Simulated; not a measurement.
# Sn2Lu, HSE06 with spin-orbit coupling: a self-consistent calculation at fixed positions

Program: an electronic-structure code (development build), plane waves with its own PAW datasets. The cell is a known structure type with other elements put in, at an estimated volume. It was generated, and needn't be a real material.

## Input

Lengths are in Å, energies in eV and positions fractional. Keys for the starting density, mixing and convergence are left out.

```yaml
crystal:
  lattice:
    - [4.117058, 0.0, 0.0]
    - [-2.058529, 3.565482, 0.0]
    - [0.0, 0.0, 4.447304]
  atoms:
    - { symbol: Sn, position: [0.3333, 0.6667, 0.5] }
    - { symbol: Sn, position: [0.6666, 0.3333, 0.5] }
    - { symbol: Lu, position: [0.0, 0.0, 0.0] }
kpoints:
  mp_grid: { grid: [3, 3, 2], shift: [0, 0, 0] }
magnetization:
  noncollinear: true
  spin_orbit: true
scf:
  occupations: { method: gaussian, width: 0.2837 }
hamiltonian:
  pseudopotentials: { kind: paw_fr }
  xc: hse06
basis:
  ecutwfc: 420
```

## Result

The hybrid ran on the mesh above. Its free energy and density were then corrected to a 5×5×4 mesh, by adding the change that a PBE run showed between the two meshes.

- Free energy: -26783.2336 eV per cell, -8927.7445 eV per atom (its zero depends on the PAW datasets)
- Valence electrons: 53
- k-points at the start of the run: 8
- Spin: spinor wavefunctions, with every site's spin moment under 0.01 μB

Electrons near each atom are the smooth valence density's integral over a sphere (radii in Å: Sn 1.40, Lu 1.40). The spheres may overlap, only waves up to 11 Å⁻¹ are summed, and the values aren't ionic charges.

| Atom | Electrons |
|---|---|
| Sn 1 | 13.01 |
| Sn 2 | 13.01 |
| Lu 3 | 22.86 |

Long-wave Fourier components of the smooth valence density, as the integral over the cell of the density times exp(-iG·r), in electrons:

| h k l | d, Å | Re | Im |
|---|---|---|---|
| 0 0 1 | 4.447 | -0.74 | 0.00 |
| 0 1 0 | 3.566 | 9.41 | 0.00 |
| 1 0 0 | 3.566 | 9.40 | 0.00 |
| 1 -1 0 | 3.566 | 9.40 | 0.00 |
| 0 1 1 | 2.782 | 23.9 | 0.00 |
| 0 1 -1 | 2.782 | 23.9 | 0.00 |
| 1 0 1 | 2.782 | 24.0 | 0.00 |
| 1 0 -1 | 2.782 | 24.0 | 0.00 |
| 1 -1 1 | 2.782 | 24.0 | 0.00 |
| 1 -1 -1 | 2.782 | 24.0 | 0.00 |
| 0 0 2 | 2.224 | 25.8 | 0.00 |
| 1 1 0 | 2.058 | 23.7 | 0.00 |
| 1 -2 0 | 2.058 | 23.7 | 0.00 |
| 2 -1 0 | 2.058 | 23.7 | 0.01 |

This state isn't known to be the ground state.
